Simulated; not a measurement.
# Ir2LiO6Ag3, PBE: a self-consistent calculation at fixed positions

Program: an electronic-structure code (development build), plane waves with its own PAW datasets. The cell is strained, with displaced atoms. It was generated, and needn't be a real material.

## Input

Lengths are in Å, energies in eV and positions fractional. Keys for the starting density, mixing and convergence are left out.

```yaml
crystal:
  lattice:
    - [2.596087, 4.603021, -0.042487]
    - [2.609899, -4.611001, 0.023069]
    - [1.795037, 0.042055, -6.256243]
  atoms:
    - { symbol: Ir, position: [0.343395, 0.686348, 0.98733] }
    - { symbol: Ir, position: [0.696179, 0.388695, 0.98859] }
    - { symbol: Li, position: [0.977389, 0.001175, 0.008172] }
    - { symbol: O, position: [0.394037, 0.3743, 0.79894] }
    - { symbol: O, position: [0.566429, 0.58609, 0.178133] }
    - { symbol: O, position: [0.713937, 0.081276, 0.865678] }
    - { symbol: O, position: [0.891346, 0.244771, 0.186074] }
    - { symbol: O, position: [0.212094, 0.923012, 0.167863] }
    - { symbol: O, position: [0.080541, 0.720693, 0.816236] }
    - { symbol: Ag, position: [0.881638, 0.172758, 0.459656] }
    - { symbol: Ag, position: [0.157466, 0.796232, 0.504632] }
    - { symbol: Ag, position: [0.556932, 0.561016, 0.507256] }
kpoints:
  mp_grid: { grid: [4, 4, 3], shift: [0.5, 0.5, 0.5] }
magnetization:
  spin_polarized: false
scf:
  occupations: { method: fermi_dirac }
  lower_state_search: "off"
hamiltonian:
  pseudopotentials: { kind: paw }
  xc: pbe
basis:
  ecutwfc: 420
```

## Result

- Free energy: -50240.8211 eV per cell, -4186.7351 eV per atom (its zero depends on the PAW datasets)
- Energy extrapolated to zero smearing: -50240.7081 eV per cell
- Valence electrons: 130
- k-points at the start of the run: 24
- Spin: not polarised

Electrons near each atom are the smooth valence density's integral over a sphere (radii in Å: Ir 1.40, Li 1.40, O 0.95, Ag 1.40). The spheres may overlap, only waves up to 11 Å⁻¹ are summed, and the values aren't ionic charges.

| Atom | Electrons |
|---|---|
| Ir 1 | 16.20 |
| Ir 2 | 16.40 |
| Li 3 | 3.77 |
| O 4 | 5.65 |
| O 5 | 5.70 |
| O 6 | 5.73 |
| O 7 | 5.78 |
| O 8 | 5.56 |
| O 9 | 5.80 |
| Ag 10 | 18.50 |
| Ag 11 | 18.24 |
| Ag 12 | 18.41 |

Long-wave Fourier components of the smooth valence density, as its integral over the cell times exp(-iG·r), in electrons:

| h k l | d, Å | Re | Im |
|---|---|---|---|
| 0 0 1 | 6.249 | -3.60 | -1.39 |
| 1 -1 0 | 4.607 | -8.88 | 1.51 |
| 0 1 0 | 4.406 | -14.9 | 9.23 |
| 1 0 0 | 4.381 | -3.91 | 4.32 |
| 1 0 1 | 4.106 | -8.95 | -5.15 |
| 0 1 1 | 4.092 | -11.1 | -8.72 |
| 1 -1 1 | 3.734 | -6.44 | -4.39 |
| 1 -1 -1 | 3.683 | -16.5 | -2.63 |
| 0 1 -1 | 3.253 | -2.49 | 0.19 |
| 1 0 -1 | 3.226 | -15.8 | 4.78 |
| 0 0 2 | 3.124 | 43.7 | 6.94 |
| 1 0 2 | 2.914 | -8.90 | 8.16 |
| 0 1 2 | 2.897 | -1.98 | 12.7 |
| 1 -2 0 | 2.625 | -32.0 | 8.30 |

This state isn't known to be the ground state.
